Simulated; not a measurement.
# Er2Cl2O4H4, a composed functional: a self-consistent calculation at fixed positions

Program: an electronic-structure code (development build), plane waves with its own PAW datasets. The cell is strained, with displaced atoms. It was generated, and needn't be a real material.

## Input

Lengths are in Å, energies in eV and positions fractional. Keys for the starting density, mixing and convergence are left out.

```yaml
crystal:
  lattice:
    - [6.378307, 0.060449, 0.103196]
    - [0.034963, 3.376861, -0.002748]
    - [-1.791781, -0.022816, 6.126729]
  atoms:
    - { symbol: Er, position: [0.297205, 0.209013, 0.124747] }
    - { symbol: Er, position: [0.709831, 0.763441, 0.867872] }
    - { symbol: Cl, position: [0.236079, 0.717015, 0.421745] }
    - { symbol: Cl, position: [0.762455, 0.256629, 0.567988] }
    - { symbol: O, position: [0.125955, 0.71712, 0.916081] }
    - { symbol: O, position: [0.887167, 0.221595, 0.079834] }
    - { symbol: H, position: [0.126816, 0.767495, 0.773724] }
    - { symbol: H, position: [0.860909, 0.249434, 0.234338] }
    - { symbol: O, position: [0.557182, 0.766182, 0.164102] }
    - { symbol: O, position: [0.4403, 0.254835, 0.860277] }
    - { symbol: H, position: [0.646013, 0.74321, 0.3063] }
    - { symbol: H, position: [0.353322, 0.250395, 0.672068] }
kpoints:
  mp_grid: { grid: [3, 5, 3], shift: [0.0, 0.0, 0.0] }
magnetization:
  spin_polarized: false
scf:
  occupations: { method: fermi_dirac }
  lower_state_search: standard
hamiltonian:
  pseudopotentials: { kind: paw }
  xc: { exchange: r2scan, correlation: pbe }
basis:
  ecutwfc: 500
```

## Result

- Free energy: -28708.1694 eV per cell, -2392.3475 eV per atom (its zero depends on the PAW datasets)
- Energy extrapolated to zero smearing: -28707.7814 eV per cell
- Valence electrons: 86
- k-points at the start of the run: 23
- Spin: not polarised

Electrons near each atom are the smooth valence density's integral over a sphere (radii in Å: Er 1.40, Cl 1.28, O 0.95, H 0.66). The spheres may overlap, only waves up to 11 Å⁻¹ are summed, and the values aren't ionic charges.

| Atom | Electrons |
|---|---|
| Er 1 | 20.09 |
| Er 2 | 19.95 |
| Cl 3 | 6.35 |
| Cl 4 | 6.36 |
| O 5 | 5.98 |
| O 6 | 5.86 |
| H 7 | 1.17 |
| H 8 | 0.87 |
| O 9 | 5.98 |
| O 10 | 5.79 |
| H 11 | 1.15 |
| H 12 | 0.66 |

Long-wave Fourier components of the smooth valence density, as the integral over the cell of the density times exp(-iG·r), in electrons:

| h k l | d, Å | Re | Im |
|---|---|---|---|
| 0 0 1 | 6.155 | 32.1 | -0.17 |
| 1 0 0 | 6.150 | -11.7 | -0.17 |
| 1 0 -1 | 5.075 | 15.2 | -1.95 |
| 1 0 1 | 3.868 | -24.3 | -0.19 |
| 0 1 0 | 3.376 | 4.46 | 0.39 |
| 1 0 -2 | 3.101 | 21.0 | -1.77 |
| 2 0 -1 | 3.099 | -16.3 | 2.80 |
| 0 0 2 | 3.078 | 3.19 | 0.79 |
| 2 0 0 | 3.075 | -25.1 | 1.00 |
| 1 1 0 | 2.983 | -19.2 | -0.13 |
| 0 1 -1 | 2.963 | 18.5 | 2.17 |
| 0 1 1 | 2.958 | -10.1 | -3.25 |
| 1 -1 0 | 2.937 | 15.6 | -0.61 |
| 1 1 -1 | 2.833 | -13.0 | -0.04 |

This state isn't known to be the ground state. Spin polarisation was switched off, and a magnetic state may lie much lower.
